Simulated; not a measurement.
# Ba2BiYO6, r2SCAN: a self-consistent calculation at fixed positions

Program: an electronic-structure code (development build), plane waves with its own PAW datasets. The cell is strained, with displaced atoms. It was generated, and needn't be a real material.

## Input

Lengths are in Å, energies in eV and positions fractional. Keys for the starting density, mixing and convergence are left out.

```yaml
crystal:
  lattice:
    - [0.033002, 4.246856, 4.391734]
    - [4.517748, 0.030045, 4.394691]
    - [4.417819, 4.149884, 0.129974]
  atoms:
    - { symbol: Ba, position: [0.251443, 0.223747, 0.266264] }
    - { symbol: Ba, position: [0.739702, 0.713589, 0.783752] }
    - { symbol: Bi, position: [0.002931, 0.992938, 0.994437] }
    - { symbol: "Y", position: [0.529467, 0.50913, 0.480017] }
    - { symbol: O, position: [0.741755, 0.251082, 0.250784] }
    - { symbol: O, position: [0.239049, 0.747306, 0.241834] }
    - { symbol: O, position: [0.262298, 0.742834, 0.75255] }
    - { symbol: O, position: [0.765329, 0.201357, 0.773958] }
    - { symbol: O, position: [0.240613, 0.22537, 0.758864] }
    - { symbol: O, position: [0.783608, 0.750768, 0.21742] }
kpoints:
  mp_grid: { grid: [4, 4, 4], shift: [0.5, 0.5, 0.5] }
magnetization:
  spin_polarized: false
scf:
  occupations: { method: fermi_dirac }
  lower_state_search: "off"
hamiltonian:
  pseudopotentials: { kind: paw }
  xc: r2scan
basis:
  ecutwfc: 500
```

## Result

- Free energy: -31621.2000 eV per cell, -3162.1200 eV per atom (its zero depends on the PAW datasets)
- Energy extrapolated to zero smearing: -31621.2000 eV per cell
- Valence electrons: 82
- k-points at the start of the run: 32
- Spin: not polarised

Electrons near each atom are the smooth valence density's integral over a sphere (radii in Å: Ba 1.40, Bi 1.40, Y 1.40, O 0.95). The spheres may overlap, only waves up to 11 Å⁻¹ are summed, and the values aren't ionic charges.

| Atom | Electrons |
|---|---|
| Ba 1 | 7.32 |
| Ba 2 | 7.33 |
| Bi 3 | 13.41 |
| Y 4 | 9.11 |
| O 5 | 5.67 |
| O 6 | 5.73 |
| O 7 | 5.69 |
| O 8 | 5.79 |
| O 9 | 5.69 |
| O 10 | 5.77 |

Long-wave Fourier components of the smooth valence density, as the integral over the cell of the density times exp(-iG·r), in electrons:

| h k l | d, Å | Re | Im |
|---|---|---|---|
| 1 1 1 | 5.058 | 5.43 | 1.67 |
| 1 0 0 | 5.012 | 4.68 | 1.06 |
| 0 1 0 | 5.007 | 5.10 | 1.18 |
| 0 0 1 | 4.859 | 6.63 | -0.62 |
| 0 1 1 | 4.449 | 16.9 | 3.62 |
| 1 1 0 | 4.325 | 17.4 | -2.34 |
| 1 0 1 | 4.182 | 17.3 | 1.55 |
| 1 2 1 | 3.150 | 11.1 | 2.68 |
| 1 -1 0 | 3.072 | 11.2 | -1.90 |
| 1 0 -1 | 3.055 | 11.0 | 0.91 |
| 2 1 1 | 3.053 | 11.0 | -1.55 |
| 1 1 2 | 3.023 | 10.7 | 1.22 |
| 0 1 -1 | 2.962 | 10.6 | -0.20 |
| 0 2 1 | 2.687 | 4.46 | 1.31 |

This state isn't known to be the ground state.
